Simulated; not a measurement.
# O10Ag2B2, a composed functional: a self-consistent calculation at fixed positions

Program: an electronic-structure code (development build), plane waves with its own PAW datasets. The cell is a known structure type with other elements put in, then strained and with its atoms displaced. It was generated, and needn't be a real material.

## Input

Lengths are in Å, energies in eV and positions fractional. Keys for the starting density, mixing and convergence are left out.

```yaml
crystal:
  lattice:
    - [6.390763, 0.027624, 0.038246]
    - [0.027624, 6.374759, -0.008319]
    - [0.022901, -0.004981, 3.813751]
  atoms:
    - { symbol: O, position: [0.336223, 0.597232, 0.196572] }
    - { symbol: O, position: [0.914458, 0.309372, 0.202211] }
    - { symbol: O, position: [0.173473, 0.920527, 0.218747] }
    - { symbol: O, position: [0.575326, 0.193677, 0.203754] }
    - { symbol: O, position: [0.701665, 0.423904, 0.794036] }
    - { symbol: O, position: [0.088814, 0.68145, 0.810789] }
    - { symbol: O, position: [0.832246, 0.098315, 0.793537] }
    - { symbol: O, position: [0.405502, 0.816973, 0.818275] }
    - { symbol: O, position: [0.247845, 0.232822, 0.706416] }
    - { symbol: O, position: [0.75004, 0.733368, 0.296317] }
    - { symbol: Ag, position: [0.247345, 0.251975, 0.174746] }
    - { symbol: Ag, position: [0.760292, 0.746508, 0.814004] }
    - { symbol: B, position: [0.246954, 0.767132, 0.015963] }
    - { symbol: B, position: [0.742562, 0.237516, 0.985268] }
kpoints:
  mp_grid: { grid: [3, 3, 5], shift: [0.5, 0.0, 0.5] }
magnetization:
  spin_polarized: false
scf:
  occupations: { method: gaussian, width: 0.0146 }
  lower_state_search: "off"
hamiltonian:
  pseudopotentials: { kind: paw }
  xc: { exchange: pbe, correlation: pbe }
basis:
  ecutwfc: 420
```

## Result

- Free energy: -21140.8522 eV per cell, -1510.0609 eV per atom (its zero depends on the PAW datasets)
- Energy extrapolated to zero smearing: -21140.8510 eV per cell
- Valence electrons: 104
- k-points at the start of the run: 23
- Spin: not polarised

Electrons near each atom are the smooth valence density's integral over a sphere (radii in Å: O 0.95, Ag 1.40, B 1.15). The spheres may overlap, only waves up to 11 Å⁻¹ are summed, and the values aren't ionic charges.

| Atom | Electrons |
|---|---|
| O 1 | 5.55 |
| O 2 | 5.52 |
| O 3 | 5.69 |
| O 4 | 5.65 |
| O 5 | 5.59 |
| O 6 | 5.61 |
| O 7 | 5.72 |
| O 8 | 5.67 |
| O 9 | 5.56 |
| O 10 | 5.54 |
| Ag 11 | 18.48 |
| Ag 12 | 18.41 |
| B 13 | 6.86 |
| B 14 | 6.43 |

Long-wave Fourier components of the smooth valence density, as its integral over the cell times exp(-iG·r), in electrons:

| h k l | d, Å | Re | Im |
|---|---|---|---|
| 1 0 0 | 6.390 | 2.12 | -0.26 |
| 0 1 0 | 6.375 | -0.32 | -0.20 |
| 1 1 0 | 4.533 | -16.6 | -2.72 |
| 1 -1 0 | 4.494 | 18.4 | -2.58 |
| 0 0 1 | 3.813 | 24.5 | 0.06 |
| 1 0 1 | 3.292 | -22.0 | 0.59 |
| 0 1 -1 | 3.276 | 20.9 | -0.16 |
| 0 1 1 | 3.269 | -21.7 | -0.06 |
| 1 0 -1 | 3.258 | 22.1 | -3.46 |
| 2 0 0 | 3.195 | -39.6 | 2.90 |
| 0 2 0 | 3.187 | -41.7 | -3.04 |
| 1 1 1 | 2.928 | -0.95 | -0.81 |
| 1 -1 1 | 2.922 | 1.12 | -0.34 |
| 1 1 -1 | 2.909 | -0.85 | 1.01 |

This state isn't known to be the ground state.
